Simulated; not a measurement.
# Y4C8, a composed functional: a self-consistent calculation at fixed positions

Program: an electronic-structure code (development build), plane waves with its own PAW datasets. The cell is strained, with displaced atoms. It was generated, and needn't be a real material.

## Input

Lengths are in Å, energies in eV and positions fractional. Keys for the starting density, mixing and convergence are left out.

```yaml
crystal:
  lattice:
    - [1.828342, 5.47153, 3.196115]
    - [5.648252, -1.930761, 3.28972]
    - [1.876867, 1.873411, -3.31331]
  atoms:
    - { symbol: "Y", position: [0.976701, 0.006211, 0.999188] }
    - { symbol: "Y", position: [0.994294, 0.498193, 0.52188] }
    - { symbol: "Y", position: [0.505553, 0.239969, 0.764885] }
    - { symbol: "Y", position: [0.508257, 0.757567, 0.283313] }
    - { symbol: C, position: [0.198913, 0.103265, 0.514725] }
    - { symbol: C, position: [0.201243, 0.596545, 0.018921] }
    - { symbol: C, position: [0.697614, 0.365885, 0.250415] }
    - { symbol: C, position: [0.706681, 0.844971, 0.758494] }
    - { symbol: C, position: [0.302447, 0.159349, 0.232966] }
    - { symbol: C, position: [0.310168, 0.645661, 0.721999] }
    - { symbol: C, position: [0.80378, 0.402179, 0.032183] }
    - { symbol: C, position: [0.808182, 0.901591, 0.520276] }
kpoints:
  mp_grid: { grid: [3, 3, 4], shift: [0.0, 0.5, 0.5] }
magnetization:
  spin_polarized: false
scf:
  occupations: { method: fermi_dirac, width: 0.017 }
  lower_state_search: "off"
hamiltonian:
  pseudopotentials: { kind: paw }
  xc: { exchange: { rpbe: 0.72, b88: 0.28 }, correlation: pbe }
basis:
  ecutwfc: 420
```

## Result

- Free energy: -17446.2162 eV per cell, -1453.8514 eV per atom (its zero depends on the PAW datasets)
- Energy extrapolated to zero smearing: -17446.2148 eV per cell
- Valence electrons: 76
- k-points at the start of the run: 18
- Spin: not polarised

Electrons near each atom are the smooth valence density's integral over a sphere (radii in Å: Y 1.40, C 1.06). The spheres may overlap, only waves up to 11 Å⁻¹ are summed, and the values aren't ionic charges.

| Atom | Electrons |
|---|---|
| Y 1 | 8.81 |
| Y 2 | 8.81 |
| Y 3 | 8.82 |
| Y 4 | 8.82 |
| C 5 | 3.87 |
| C 6 | 3.76 |
| C 7 | 4.48 |
| C 8 | 4.22 |
| C 9 | 3.86 |
| C 10 | 3.78 |
| C 11 | 4.48 |
| C 12 | 4.22 |

Long-wave Fourier components of the smooth valence density, as its integral over the cell times exp(-iG·r), in electrons:

| h k l | d, Å | Re | Im |
|---|---|---|---|
| 0 1 0 | 6.543 | 0.27 | -0.44 |
| 1 0 0 | 6.351 | -0.01 | 2.39 |
| 1 1 0 | 5.253 | -1.24 | 0.48 |
| 0 0 1 | 4.159 | -0.84 | 0.79 |
| 1 -1 0 | 4.081 | 0.20 | 1.13 |
| 0 1 -1 | 3.808 | 0.74 | -3.49 |
| 1 0 1 | 3.740 | 0.76 | 1.79 |
| 1 1 -1 | 3.280 | 27.3 | 3.10 |
| 0 1 1 | 3.273 | 6.63 | -1.59 |
| 0 2 0 | 3.272 | 0.38 | -0.24 |
| 1 0 -1 | 3.267 | 0.49 | 0.21 |
| 1 2 0 | 3.255 | 6.43 | 1.32 |
| 1 -1 1 | 3.252 | 6.23 | -1.05 |
| 1 1 1 | 3.242 | -1.17 | 1.64 |

This state isn't known to be the ground state.
